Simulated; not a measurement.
# Sb8Os4, revPBE: a self-consistent calculation at fixed positions

Program: an electronic-structure code (development build), plane waves with its own PAW datasets. The cell is a slab in vacuum. It was generated, and needn't be a real material.

## Input

Lengths are in Å, energies in eV and positions fractional. Keys for the starting density, mixing and convergence are left out.

```yaml
crystal:
  lattice:
    - [8.970106, 0.0, 0.0]
    - [-0.001343, 3.223739, 0.0]
    - [0.0, 0.0, 24.72466229]
  atoms:
    - { symbol: Sb, position: [0.42397, 0.976486, 0.34378629] }
    - { symbol: Sb, position: [0.851178, 0.975451, 0.53302127] }
    - { symbol: Sb, position: [0.859995, 0.938702, 0.40760085] }
    - { symbol: Sb, position: [0.289446, 0.971449, 0.59320494] }
    - { symbol: Sb, position: [0.507576, 0.493691, 0.47843519] }
    - { symbol: Sb, position: [0.948347, 0.434582, 0.65621371] }
    - { symbol: Sb, position: [0.214714, 0.499406, 0.45988881] }
    - { symbol: Sb, position: [0.667474, 0.452112, 0.63722366] }
    - { symbol: Os, position: [0.150152, 0.007827, 0.37608376] }
    - { symbol: Os, position: [0.58803, 0.996596, 0.56394301] }
    - { symbol: Os, position: [0.633361, 0.488067, 0.37971991] }
    - { symbol: Os, position: [0.095412, 0.461535, 0.56402105] }
kpoints:
  mp_grid: { grid: [2, 6, 1], shift: [0.5, 0.5, 0.0] }
magnetization:
  spin_polarized: false
scf:
  occupations: { method: fermi_dirac }
  lower_state_search: "off"
hamiltonian:
  pseudopotentials: { kind: paw }
  xc: revpbe
efield:
  axis: 3
  dipole_correction: true
basis:
  ecutwfc: 420
```

## Result

- Free energy: -97494.3816 eV per cell, -8124.5318 eV per atom (its zero depends on the PAW datasets)
- Energy extrapolated to zero smearing: -97494.2476 eV per cell
- Valence electrons: 184
- k-points at the start of the run: 6
- Spin: not polarised

Electrons near each atom are the smooth valence density's integral over a sphere (radii in Å: Sb 1.40, Os 1.40). The spheres may overlap, only waves up to 11 Å⁻¹ are summed, and the values aren't ionic charges.

| Atom | Electrons |
|---|---|
| Sb 1 | 13.23 |
| Sb 2 | 13.21 |
| Sb 3 | 13.17 |
| Sb 4 | 13.34 |
| Sb 5 | 13.22 |
| Sb 6 | 13.21 |
| Sb 7 | 13.23 |
| Sb 8 | 13.45 |
| Os 9 | 14.69 |
| Os 10 | 15.11 |
| Os 11 | 14.84 |
| Os 12 | 15.02 |

Long-wave Fourier components of the smooth valence density, as its integral over the cell times exp(-iG·r), in electrons:

| h k l | d, Å | Re | Im |
|---|---|---|---|
| 0 0 1 | 24.725 | -147 | -0.92 |
| 0 0 2 | 12.362 | 60.3 | -0.67 |
| 1 0 0 | 8.970 | -4.75 | 4.12 |
| 1 0 1 | 8.432 | -7.53 | 10.6 |
| 1 0 -1 | 8.432 | 14.6 | -14.4 |
| 0 0 3 | 8.242 | 18.9 | 5.90 |
| 1 0 2 | 7.260 | 9.89 | -14.5 |
| 1 0 -2 | 7.260 | -11.8 | 8.72 |
| 0 0 4 | 6.181 | -50.5 | -13.5 |
| 1 0 3 | 6.069 | -0.44 | 4.89 |
| 1 0 -3 | 6.069 | -0.57 | 7.67 |
| 1 0 4 | 5.090 | -10.6 | 6.66 |
| 1 0 -4 | 5.090 | 8.60 | -17.1 |
| 0 0 5 | 4.945 | 35.1 | 19.7 |

This state isn't known to be the ground state.
